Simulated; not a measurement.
# RuTiB2O6, PBE: a self-consistent calculation at fixed positions

Program: an electronic-structure code (development build), plane waves with its own PAW datasets. The cell is a known structure type with other elements put in, at an estimated volume. It was generated, and needn't be a real material.

## Input

Lengths are in Å, energies in eV and positions fractional. Keys for the starting density, mixing and convergence are left out.

```yaml
crystal:
  lattice:
    - [2.326871, 4.030258, 0.0]
    - [-2.326871, 4.030258, 0.0]
    - [-2.326871, 1.343416, 5.062498]
  atoms:
    - { symbol: Ru, position: [0.0, 0.0, 0.0] }
    - { symbol: Ti, position: [0.5, 0.0, 0.5] }
    - { symbol: B, position: [0.7658, 0.4684, 0.2974] }
    - { symbol: B, position: [0.2342, 0.5316, 0.7026] }
    - { symbol: O, position: [0.0767, 0.2869, 0.2905] }
    - { symbol: O, position: [0.6364, 0.7862, 0.2905] }
    - { symbol: O, position: [0.5774, 0.3459, 0.2905] }
    - { symbol: O, position: [0.9233, 0.7131, 0.7095] }
    - { symbol: O, position: [0.3636, 0.2138, 0.7095] }
    - { symbol: O, position: [0.4226, 0.6541, 0.7095] }
kpoints:
  mp_grid: { grid: [5, 5, 4], shift: [0.0, 0.0, 0.5] }
magnetization:
  spin_polarized: false
scf:
  occupations: { method: fermi_dirac }
  lower_state_search: "off"
hamiltonian:
  pseudopotentials: { kind: paw }
  xc: pbe
basis:
  ecutwfc: 420
```

## Result

- Free energy: -12092.6136 eV per cell, -1209.2614 eV per atom (its zero depends on the PAW datasets)
- Energy extrapolated to zero smearing: -12092.4850 eV per cell
- Valence electrons: 70
- k-points at the start of the run: 50
- Spin: not polarised

Electrons near each atom are the smooth valence density's integral over a sphere (radii in Å: Ru 1.40, Ti 1.40, B 1.15, O 0.95). The spheres may overlap, only waves up to 11 Å⁻¹ are summed, and the values aren't ionic charges.

| Atom | Electrons |
|---|---|
| Ru 1 | 14.33 |
| Ti 2 | 14.12 |
| B 3 | 6.88 |
| B 4 | 6.88 |
| O 5 | 6.06 |
| O 6 | 6.06 |
| O 7 | 6.06 |
| O 8 | 6.06 |
| O 9 | 6.06 |
| O 10 | 6.06 |

Long-wave Fourier components of the smooth valence density, as its integral over the cell times exp(-iG·r), in electrons:

| h k l | d, Å | Re | Im |
|---|---|---|---|
| 0 0 1 | 5.062 | -6.09 | 0.00 |
| 0 1 1 | 3.895 | -3.35 | 0.00 |
| 1 0 0 | 3.895 | -3.35 | 0.00 |
| 1 1 0 | 3.895 | -3.35 | 0.00 |
| 0 1 0 | 3.560 | 10.4 | 0.00 |
| 1 0 -1 | 3.560 | 10.4 | 0.00 |
| 1 1 1 | 3.560 | 10.4 | 0.00 |
| 0 1 2 | 2.764 | 25.3 | 0.00 |
| 1 0 1 | 2.764 | 25.3 | 0.00 |
| 1 1 -1 | 2.764 | 25.3 | 0.00 |
| 0 0 2 | 2.531 | -8.12 | 0.00 |
| 0 1 -1 | 2.426 | 9.78 | 0.00 |
| 1 0 -2 | 2.426 | 9.78 | 0.00 |
| 1 1 2 | 2.426 | 9.78 | 0.00 |

This state isn't known to be the ground state.
